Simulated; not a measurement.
# KF3Co, a composed functional: a self-consistent calculation at fixed positions

Program: an electronic-structure code (development build), plane waves with its own PAW datasets. The cell is strained, with displaced atoms. It was generated, and needn't be a real material.

## Input

Lengths are in Å, energies in eV and positions fractional. Keys for the starting density, mixing and convergence are left out.

```yaml
crystal:
  lattice:
    - [4.363407, 0.110354, -0.095201]
    - [0.110354, 4.032046, 0.022771]
    - [-0.095201, 0.022771, 4.09668]
  atoms:
    - { symbol: K, position: [0.988133, 0.022035, 0.027166] }
    - { symbol: F, position: [0.989615, 0.513138, 0.486029] }
    - { symbol: F, position: [0.525866, 0.989428, 0.483926] }
    - { symbol: F, position: [0.503958, 0.496992, 0.007871] }
    - { symbol: Co, position: [0.49688, 0.496008, 0.519154] }
kpoints:
  mp_grid: { grid: [3, 3, 3], shift: [0, 0, 0] }
magnetization:
  spin_polarized: false
scf:
  occupations: { method: fermi_dirac, width: 0.1134 }
hamiltonian:
  pseudopotentials: { kind: paw }
  xc:
    exchange: pbe
    correlation: pbe
    exx: { coeff: 0.157, omega: 0.12 }
basis:
  ecutwfc: 420
```

## Result

The hybrid ran on the mesh above. Its free energy and density were then corrected to a 4×5×5 mesh, by adding the change that a PBE run showed between the two meshes.

- Free energy: -9089.4765 eV per cell, -1817.8953 eV per atom (its zero depends on the PAW datasets)
- Valence electrons: 47
- k-points at the start of the run: 14
- Spin: not polarised

Electrons near each atom are the smooth valence density's integral over a sphere (radii in Å: K 1.40, F 0.96, Co 1.39). The spheres may overlap, only waves up to 11 Å⁻¹ are summed, and the values aren't ionic charges.

| Atom | Electrons |
|---|---|
| K 1 | 7.83 |
| F 2 | 6.68 |
| F 3 | 6.72 |
| F 4 | 6.72 |
| Co 5 | 16.35 |

Long-wave Fourier components of the smooth valence density, as its integral over the cell times exp(-iG·r), in electrons:

| h k l | d, Å | Re | Im |
|---|---|---|---|
| 1 0 0 | 4.355 | -14.0 | 1.81 |
| 0 0 1 | 4.093 | -13.9 | -0.88 |
| 0 1 0 | 4.028 | -14.0 | -0.41 |
| 1 0 -1 | 3.053 | 11.6 | 1.55 |
| 1 1 0 | 3.038 | 12.1 | 0.84 |
| 1 0 1 | 2.917 | 11.7 | -2.47 |
| 0 1 1 | 2.890 | 11.5 | -3.37 |
| 1 -1 0 | 2.882 | 11.8 | 1.16 |
| 0 1 -1 | 2.853 | 11.4 | 0.84 |
| 1 1 -1 | 2.466 | 7.43 | -2.68 |
| 1 1 1 | 2.414 | 7.13 | 0.02 |
| 1 -1 -1 | 2.401 | 6.70 | -1.03 |
| 1 -1 1 | 2.314 | 6.69 | 1.57 |
| 2 0 0 | 2.178 | 26.4 | -0.12 |

This state isn't known to be the ground state.
